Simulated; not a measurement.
# Be4C2In4Os4, r2SCAN: a self-consistent calculation at fixed positions

Program: an electronic-structure code (development build), plane waves with its own PAW datasets. The cell is a stack of two films. It was generated, and needn't be a real material.

## Input

Lengths are in Å, energies in eV and positions fractional. Keys for the starting density, mixing and convergence are left out.

```yaml
crystal:
  lattice:
    - [3.040379, -0.016696, -0.019353]
    - [0.764706, -2.844615, 0.031179]
    - [-0.121852, -0.242334, 19.362625]
  atoms:
    - { symbol: Be, position: [0.872294, 0.472312, 0.014082] }
    - { symbol: Be, position: [0.217004, 0.764423, 0.13036] }
    - { symbol: Be, position: [0.539446, 0.126902, 0.072573] }
    - { symbol: Be, position: [0.874613, 0.466754, 0.184714] }
    - { symbol: C, position: [0.874212, 0.469034, 0.099983] }
    - { symbol: C, position: [0.205236, 0.791198, 0.218119] }
    - { symbol: In, position: [0.901265, 0.266068, 0.303268] }
    - { symbol: In, position: [0.892458, 0.274065, 0.483875] }
    - { symbol: In, position: [0.902658, 0.291095, 0.655815] }
    - { symbol: In, position: [0.906743, 0.263559, 0.838366] }
    - { symbol: Os, position: [0.401794, 0.792223, 0.392145] }
    - { symbol: Os, position: [0.420985, 0.772754, 0.571396] }
    - { symbol: Os, position: [0.387852, 0.78014, 0.746634] }
    - { symbol: Os, position: [0.406486, 0.791257, 0.923411] }
kpoints:
  mp_grid: { grid: [6, 6, 1], shift: [0.5, 0.0, 0.5] }
magnetization:
  spin_polarized: false
scf:
  occupations: { method: fermi_dirac, width: 0.0245 }
  lower_state_search: "off"
hamiltonian:
  pseudopotentials: { kind: paw }
  xc: r2scan
total_charge: 1
basis:
  ecutwfc: 500
```

## Result

- Free energy: -68917.6105 eV per cell, -4922.6865 eV per atom (its zero depends on the PAW datasets)
- Energy extrapolated to zero smearing: -68917.5948 eV per cell
- Valence electrons: 131
- k-points at the start of the run: 18
- Spin: not polarised

Electrons near each atom are the smooth valence density's integral over a sphere (radii in Å: Be 1.31, C 1.06, In 1.40, Os 1.40). The spheres may overlap, only waves up to 11 Å⁻¹ are summed, and the values aren't ionic charges.

| Atom | Electrons |
|---|---|
| Be 1 | 2.60 |
| Be 2 | 3.45 |
| Be 3 | 2.73 |
| Be 4 | 3.37 |
| C 5 | 4.31 |
| C 6 | 3.85 |
| In 7 | 11.89 |
| In 8 | 12.12 |
| In 9 | 12.23 |
| In 10 | 12.19 |
| Os 11 | 15.11 |
| Os 12 | 15.26 |
| Os 13 | 15.06 |
| Os 14 | 14.90 |

Long-wave Fourier components of the smooth valence density, as its integral over the cell times exp(-iG·r), in electrons:

| h k l | d, Å | Re | Im |
|---|---|---|---|
| 0 0 1 | 19.357 | -20.4 | 17.7 |
| 0 0 2 | 9.678 | -2.29 | 14.4 |
| 0 0 3 | 6.452 | 0.34 | 4.31 |
| 0 0 4 | 4.839 | -8.73 | -0.71 |
| 0 0 5 | 3.871 | -6.79 | 7.99 |
| 0 0 6 | 3.226 | -11.0 | 1.35 |
| 1 0 0 | 2.931 | -2.58 | -3.00 |
| 1 0 -1 | 2.906 | -2.83 | 5.67 |
| 1 0 1 | 2.890 | 3.17 | -8.25 |
| 0 1 0 | 2.840 | 0.60 | 7.03 |
| 1 0 -2 | 2.820 | -10.8 | 3.68 |
| 0 1 1 | 2.820 | -5.37 | 4.23 |
| 0 1 -1 | 2.800 | 3.13 | 0.93 |
| 1 0 2 | 2.791 | -5.23 | -3.87 |

This state isn't known to be the ground state.
